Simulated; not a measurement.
# SnHgLu2Se4, r2SCAN: a self-consistent calculation at fixed positions

Program: an electronic-structure code (development build), plane waves with its own PAW datasets. The cell is a known structure type with other elements put in, then strained and with its atoms displaced. It was generated, and needn't be a real material.

## Input

Lengths are in Å, energies in eV and positions fractional. Keys for the starting density, mixing and convergence are left out.

```yaml
crystal:
  lattice:
    - [-3.905154, 3.886451, 3.371243]
    - [3.89462, -3.882885, 3.354874]
    - [3.919139, 3.89687, -3.367103]
  atoms:
    - { symbol: Sn, position: [0.507941, 0.55886, 0.029329] }
    - { symbol: Hg, position: [0.002217, 0.000386, 0.005606] }
    - { symbol: Lu, position: [0.533427, 0.014386, 0.505306] }
    - { symbol: Lu, position: [0.002708, 0.479534, 0.504038] }
    - { symbol: Se, position: [0.530229, 0.561704, 0.656814] }
    - { symbol: Se, position: [0.444392, 0.145526, 0.972907] }
    - { symbol: Se, position: [0.912614, 0.881612, 0.334401] }
    - { symbol: Se, position: [0.116349, 0.460874, 0.962379] }
kpoints:
  mp_grid: { grid: [4, 4, 3], shift: [0.5, 0.0, 0.5] }
magnetization:
  spin_polarized: false
scf:
  occupations: { method: fermi_dirac }
  lower_state_search: "off"
hamiltonian:
  pseudopotentials: { kind: paw }
  xc: r2scan
basis:
  ecutwfc: 500
```

## Result

- Free energy: -71267.0423 eV per cell, -8908.3803 eV per atom (its zero depends on the PAW datasets)
- Energy extrapolated to zero smearing: -71266.9985 eV per cell
- Valence electrons: 148
- k-points at the start of the run: 24
- Spin: not polarised

Electrons near each atom are the smooth valence density's integral over a sphere (radii in Å: Sn 1.40, Hg 1.40, Lu 1.40, Se 1.40). The spheres may overlap, only waves up to 11 Å⁻¹ are summed, and the values aren't ionic charges.

| Atom | Electrons |
|---|---|
| Sn 1 | 12.94 |
| Hg 2 | 18.76 |
| Lu 3 | 22.68 |
| Lu 4 | 22.72 |
| Se 5 | 15.17 |
| Se 6 | 15.17 |
| Se 7 | 15.32 |
| Se 8 | 15.38 |

Long-wave Fourier components of the smooth valence density, as its integral over the cell times exp(-iG·r), in electrons:

| h k l | d, Å | Re | Im |
|---|---|---|---|
| 0 0 1 | 5.524 | -2.31 | 3.92 |
| 1 -1 0 | 5.505 | 0.47 | 7.47 |
| 1 0 -1 | 5.106 | -2.93 | -2.54 |
| 1 0 0 | 5.092 | 1.59 | 0.30 |
| 0 1 0 | 5.090 | -1.16 | -0.49 |
| 0 1 -1 | 5.086 | -3.52 | 6.57 |
| 1 -1 -1 | 3.907 | 43.3 | 1.87 |
| 1 -1 1 | 3.892 | 34.8 | -10.2 |
| 1 1 -1 | 3.363 | 18.0 | 3.94 |
| 1 0 -2 | 3.105 | 0.83 | -31.3 |
| 2 -1 -1 | 3.100 | 9.04 | 37.1 |
| 0 1 1 | 3.099 | 8.80 | -26.7 |
| 0 1 -2 | 3.097 | 0.15 | -32.8 |
| 1 0 1 | 3.096 | 9.01 | -34.5 |

This state isn't known to be the ground state.
